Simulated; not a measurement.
# Sn4Pd4Gd4, PBEsol: a self-consistent calculation at fixed positions

Program: an electronic-structure code (development build), plane waves with its own PAW datasets. The cell matches entry 1522798 of the Crystallography Open Database, at 0.997 times its volume per atom.

## Input

Lengths are in Å, energies in eV and positions fractional. Keys for the starting density, mixing and convergence are left out.

```yaml
crystal:
  lattice:
    - [7.24774, 0.0, 0.0]
    - [0.0, 4.604024, 0.0]
    - [0.0, 0.0, 7.918161]
  atoms:
    - { symbol: Sn, position: [0.301, 0.25, 0.41] }
    - { symbol: Sn, position: [0.199, 0.75, 0.91] }
    - { symbol: Sn, position: [0.801, 0.25, 0.09] }
    - { symbol: Sn, position: [0.699, 0.75, 0.59] }
    - { symbol: Pd, position: [0.199, 0.25, 0.09] }
    - { symbol: Pd, position: [0.301, 0.75, 0.59] }
    - { symbol: Pd, position: [0.699, 0.25, 0.41] }
    - { symbol: Pd, position: [0.801, 0.75, 0.91] }
    - { symbol: Gd, position: [0.0, 0.25, 0.7] }
    - { symbol: Gd, position: [0.5, 0.75, 0.2] }
    - { symbol: Gd, position: [0.5, 0.25, 0.8] }
    - { symbol: Gd, position: [0.0, 0.75, 0.3] }
kpoints:
  mp_grid: { grid: [3, 4, 3], shift: [0.0, 0.5, 0.5] }
magnetization:
  spin_polarized: false
scf:
  occupations: { method: fermi_dirac }
  lower_state_search: "off"
hamiltonian:
  pseudopotentials: { kind: paw }
  xc: pbesol
basis:
  ecutwfc: 420
```

## Result

- Free energy: -88320.9885 eV per cell, -7360.0824 eV per atom (its zero depends on the PAW datasets)
- Energy extrapolated to zero smearing: -88319.2635 eV per cell
- Valence electrons: 200
- k-points at the start of the run: 8
- Spin: not polarised

Electrons near each atom are the smooth valence density's integral over a sphere (radii in Å: Sn 1.40, Pd 1.40, Gd 1.40). The spheres may overlap, only waves up to 11 Å⁻¹ are summed, and the values aren't ionic charges.

| Atom | Electrons |
|---|---|
| Sn 1 | 12.45 |
| Sn 2 | 12.45 |
| Sn 3 | 12.45 |
| Sn 4 | 12.45 |
| Pd 5 | 17.38 |
| Pd 6 | 17.38 |
| Pd 7 | 17.38 |
| Pd 8 | 17.38 |
| Gd 9 | 15.84 |
| Gd 10 | 15.84 |
| Gd 11 | 15.84 |
| Gd 12 | 15.84 |

Long-wave Fourier components of the smooth valence density, as its integral over the cell times exp(-iG·r), in electrons:

| h k l | d, Å | Re | Im |
|---|---|---|---|
| 1 0 1 | 5.346 | 10.6 | 0.00 |
| 1 0 -1 | 5.346 | 10.6 | 0.00 |
| 0 1 1 | 3.980 | -2.58 | 0.00 |
| 0 1 -1 | 3.980 | 2.58 | 0.00 |
| 0 0 2 | 3.959 | -0.78 | 0.00 |
| 2 0 0 | 3.624 | -24.4 | 0.00 |
| 1 1 1 | 3.489 | -12.1 | 0.00 |
| 1 1 -1 | 3.489 | -12.1 | 0.00 |
| 1 -1 1 | 3.489 | 12.1 | 0.00 |
| 1 -1 -1 | 3.489 | 12.1 | 0.00 |
| 1 0 2 | 3.474 | -13.0 | 0.00 |
| 1 0 -2 | 3.474 | 13.0 | 0.00 |
| 2 0 1 | 3.295 | -4.65 | 0.00 |
| 2 0 -1 | 3.295 | 4.65 | 0.00 |

This state isn't known to be the ground state.
